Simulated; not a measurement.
# Ba2O6MnW, PBE +U: a self-consistent calculation at fixed positions

Program: an electronic-structure code (development build), plane waves with its own PAW datasets. The cell is strained, with displaced atoms. It was generated, and needn't be a real material.

## Input

Lengths are in Å, energies in eV and positions fractional. Keys for the starting density, mixing and convergence are left out.

```yaml
crystal:
  lattice:
    - [-0.076475, 4.005566, 4.025175]
    - [3.86584, -0.005267, 3.953967]
    - [3.94716, 4.015678, -0.086587]
  symmetry: { detect: false, time_reversal: true }
  atoms:
    - { symbol: Ba, position: [0.250699, 0.239877, 0.245928] }
    - { symbol: Ba, position: [0.748235, 0.743972, 0.769861] }
    - { symbol: O, position: [0.73913, 0.254397, 0.260831] }
    - { symbol: O, position: [0.246599, 0.767927, 0.237947] }
    - { symbol: O, position: [0.251302, 0.756289, 0.741274] }
    - { symbol: O, position: [0.747841, 0.255703, 0.75478] }
    - { symbol: O, position: [0.239546, 0.270346, 0.73319] }
    - { symbol: O, position: [0.739856, 0.736859, 0.259673] }
    - { symbol: Mn, position: [0.998672, 0.009157, 0.987763], spin: 4.5 }
    - { symbol: W, position: [0.497531, 0.502458, 0.510065], spin: -1.0 }
kpoints:
  mp_grid: { grid: [4, 4, 4], shift: [0.0, 0.5, 0.5] }
magnetization:
  spin_polarized: true
scf:
  occupations: { method: fermi_dirac, width: 0.0106 }
  lower_state_search: "off"
hamiltonian:
  pseudopotentials: { kind: paw }
  xc: pbe
  hubbard:
    projectors: all-electron-ortho-atomic
    sites:
      - { l: p, u_eff: 0.0, site: 2 }
      - { l: p, u_eff: 0.0, site: 3 }
      - { l: p, u_eff: 0.0, site: 4 }
      - { l: p, u_eff: 0.0, site: 5 }
      - { l: p, u_eff: 0.0, site: 6 }
      - { l: p, u_eff: 0.0, site: 7 }
      - { l: d, u_eff: 6.17, site: 8 }
      - { l: d, u_eff: 2.97, site: 9 }
    v: [{ species: [Mn, O], l: [d, p], v: 1.12, r_cut: 2.331 }]
basis:
  ecutwfc: 420
```

## Result

- Free energy: -29590.9788 eV per cell, -2959.0979 eV per atom (its zero depends on the PAW datasets)
- Energy extrapolated to zero smearing: -29590.9788 eV per cell
- Valence electrons: 85
- k-points at the start of the run: 32
- Spin: collinear
- Total spin moment of the cell: about 5.0 μB

Electrons near each atom are the smooth valence density's integral over a sphere (radii in Å: Ba 1.40, O 0.95, Mn 1.40, W 1.40). The spheres may overlap, only waves up to 11 Å⁻¹ are summed, and the values aren't ionic charges. The spin moments are the program's own, from other spheres that don't overlap.

| Atom | Electrons | Spin moment, μB |
|---|---|---|
| Ba 1 | 7.46 | 0.00 |
| Ba 2 | 7.46 | 0.00 |
| O 3 | 5.75 | 0.03 |
| O 4 | 5.72 | 0.03 |
| O 5 | 5.80 | 0.02 |
| O 6 | 5.77 | 0.02 |
| O 7 | 5.76 | 0.03 |
| O 8 | 5.76 | 0.03 |
| Mn 9 | 14.98 | 3.91 |
| W 10 | 13.12 | 0.09 |

Long-wave Fourier components of the smooth valence density, as the integral over the cell of the density times exp(-iG·r), in electrons:

| h k l | d, Å | Re | Im |
|---|---|---|---|
| 0 0 1 | 4.683 | 2.29 | 1.48 |
| 1 0 0 | 4.667 | 1.93 | -0.09 |
| 0 1 0 | 4.557 | 1.92 | -0.55 |
| 1 1 1 | 4.549 | 1.28 | 0.87 |
| 1 1 0 | 4.030 | 20.9 | -2.23 |
| 1 0 1 | 4.013 | 20.8 | 1.79 |
| 0 1 1 | 3.942 | 20.9 | -0.62 |
| 1 0 -1 | 2.876 | 14.4 | -0.57 |
| 0 1 -1 | 2.849 | 14.3 | 0.60 |
| 2 1 1 | 2.838 | 14.2 | -0.73 |
| 1 1 2 | 2.814 | 13.8 | 0.93 |
| 1 -1 0 | 2.811 | 13.9 | -0.02 |
| 1 2 1 | 2.764 | 13.6 | -1.40 |
| 1 1 -1 | 2.454 | 4.55 | -1.56 |

This state isn't known to be the ground state.
